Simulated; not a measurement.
# B4F8, a composed functional: a self-consistent calculation at fixed positions

Program: an electronic-structure code (development build), plane waves with its own PAW datasets. The cell is strained, with displaced atoms. It was generated, and needn't be a real material.

## Input

Lengths are in Å, energies in eV and positions fractional. Keys for the starting density, mixing and convergence are left out.

```yaml
crystal:
  lattice:
    - [5.207342, -0.104986, 0.025229]
    - [-0.124965, 6.946848, -0.026569]
    - [-0.969816, 0.000819, 4.91856]
  atoms:
    - { symbol: B, position: [0.630137, 0.061861, 0.501539] }
    - { symbol: B, position: [0.862865, 0.555547, 0.002257] }
    - { symbol: B, position: [0.361991, 0.944924, 0.513885] }
    - { symbol: B, position: [0.127475, 0.43436, 0.002664] }
    - { symbol: F, position: [0.728336, 0.205688, 0.679262] }
    - { symbol: F, position: [0.769375, 0.704136, 0.82701] }
    - { symbol: F, position: [0.26365, 0.79139, 0.320499] }
    - { symbol: F, position: [0.249042, 0.303383, 0.177942] }
    - { symbol: F, position: [0.743818, 0.030891, 0.278325] }
    - { symbol: F, position: [0.756378, 0.535396, 0.217793] }
    - { symbol: F, position: [0.234156, 0.964028, 0.708635] }
    - { symbol: F, position: [0.244603, 0.46661, 0.782192] }
kpoints:
  mp_grid: { grid: [4, 3, 4], shift: [0.0, 0.0, 0.5] }
magnetization:
  spin_polarized: false
scf:
  occupations: { method: fermi_dirac }
  lower_state_search: "off"
hamiltonian:
  pseudopotentials: { kind: paw }
  xc:
    exchange: { pbe: { weight: 1.0, kappa: 0.497, mu: 0.1226 } }
    correlation: { pbe: { weight: 1.0, beta: 0.0819 } }
basis:
  ecutwfc: 420
```

## Result

- Free energy: -6986.4971 eV per cell, -582.2081 eV per atom (its zero depends on the PAW datasets)
- Energy extrapolated to zero smearing: -6986.4971 eV per cell
- Valence electrons: 68
- k-points at the start of the run: 24
- Spin: not polarised

Electrons near each atom are the smooth valence density's integral over a sphere (radii in Å: B 1.15, F 0.96). The spheres may overlap, only waves up to 11 Å⁻¹ are summed, and the values aren't ionic charges.

| Atom | Electrons |
|---|---|
| B 1 | 4.77 |
| B 2 | 4.93 |
| B 3 | 4.85 |
| B 4 | 4.78 |
| F 5 | 6.78 |
| F 6 | 6.76 |
| F 7 | 6.73 |
| F 8 | 6.79 |
| F 9 | 6.76 |
| F 10 | 6.82 |
| F 11 | 6.83 |
| F 12 | 6.78 |

Long-wave Fourier components of the smooth valence density, as its integral over the cell times exp(-iG·r), in electrons:

| h k l | d, Å | Re | Im |
|---|---|---|---|
| 0 1 0 | 6.943 | -0.54 | 0.24 |
| 1 0 0 | 5.111 | 0.29 | -0.06 |
| 0 0 1 | 4.923 | 0.08 | -0.11 |
| 1 -1 0 | 4.195 | -5.34 | -0.82 |
| 1 1 0 | 4.042 | -5.17 | 1.44 |
| 0 1 -1 | 4.030 | -14.7 | -0.33 |
| 0 1 1 | 4.002 | -14.0 | 0.38 |
| 1 0 -1 | 3.937 | 3.32 | -0.21 |
| 0 2 0 | 3.471 | 6.14 | 0.52 |
| 1 -1 -1 | 3.460 | 9.87 | 0.19 |
| 1 1 -1 | 3.390 | -10.8 | -0.23 |
| 1 0 1 | 3.252 | 6.67 | 1.63 |
| 1 -1 1 | 2.979 | 13.2 | 0.65 |
| 1 -2 0 | 2.925 | -21.6 | -0.34 |

This state isn't known to be the ground state.
